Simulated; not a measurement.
# P3Ag3Ca3, LDA: a self-consistent calculation at fixed positions

Program: an electronic-structure code (development build), plane waves with its own PAW datasets. The cell is a known structure type with other elements put in, at an estimated volume, with no exact symmetry. It was generated, and needn't be a real material.

## Input

Lengths are in Å, energies in eV and positions fractional. Keys for the starting density, mixing and convergence are left out.

```yaml
crystal:
  lattice:
    - [7.09193608, 0.06207237, -0.07653517]
    - [-3.49221168, 6.13014286, 0.04605493]
    - [-0.04534534, 0.00532702, 4.25885922]
  atoms:
    - { symbol: P, position: [0.334568, 0.667154, 0.023548] }
    - { symbol: P, position: [0.662658, 0.334809, 0.000375] }
    - { symbol: Ag, position: [0.262341, 0.971489, 0.995166] }
    - { symbol: Ag, position: [0.786813, 0.812665, 0.967309] }
    - { symbol: Ag, position: [0.036481, 0.256291, 0.071444] }
    - { symbol: Ca, position: [0.607924, 0.991067, 0.593738] }
    - { symbol: Ca, position: [0.41154, 0.43045, 0.468196] }
    - { symbol: Ca, position: [0.957834, 0.577292, 0.47293] }
    - { symbol: P, position: [0.011722, 0.01418, 0.54726] }
kpoints:
  mp_grid: { grid: [3, 3, 4], shift: [0.0, 0.0, 0.5] }
magnetization:
  spin_polarized: false
scf:
  occupations: { method: fermi_dirac }
  lower_state_search: "off"
hamiltonian:
  pseudopotentials: { kind: paw }
  xc: lda
basis:
  ecutwfc: 420
```

## Result

- Free energy: -29876.2598 eV per cell, -3319.5844 eV per atom (its zero depends on the PAW datasets)
- Energy extrapolated to zero smearing: -29876.2589 eV per cell
- Valence electrons: 102
- k-points at the start of the run: 18
- Spin: not polarised

Electrons near each atom are the smooth valence density's integral over a sphere (radii in Å: P 1.39, Ag 1.40, Ca 1.40). The spheres may overlap, only waves up to 11 Å⁻¹ are summed, and the values aren't ionic charges.

| Atom | Electrons |
|---|---|
| P 1 | 4.52 |
| P 2 | 4.39 |
| Ag 3 | 18.13 |
| Ag 4 | 18.20 |
| Ag 5 | 18.14 |
| Ca 6 | 8.58 |
| Ca 7 | 8.53 |
| Ca 8 | 8.49 |
| P 9 | 4.57 |

Long-wave Fourier components of the smooth valence density, as the integral over the cell of the density times exp(-iG·r), in electrons:

| h k l | d, Å | Re | Im |
|---|---|---|---|
| 1 0 0 | 6.192 | 13.5 | -1.58 |
| 0 1 0 | 6.160 | 16.0 | 2.23 |
| 1 -1 0 | 6.099 | 11.8 | 3.90 |
| 0 0 1 | 4.258 | 27.4 | -1.27 |
| 1 1 0 | 3.581 | -14.2 | -9.23 |
| 2 -1 0 | 3.545 | -6.47 | 15.7 |
| 1 0 -1 | 3.537 | 19.5 | 2.21 |
| 1 -2 0 | 3.527 | -13.4 | -9.58 |
| 1 -1 -1 | 3.524 | 6.66 | 1.59 |
| 0 1 1 | 3.507 | 10.9 | 10.4 |
| 0 1 -1 | 3.498 | 28.2 | -6.14 |
| 1 0 1 | 3.481 | 6.22 | -12.0 |
| 1 -1 1 | 3.459 | 13.2 | 0.32 |
| 2 0 0 | 3.096 | -4.01 | 4.23 |

This state isn't known to be the ground state.
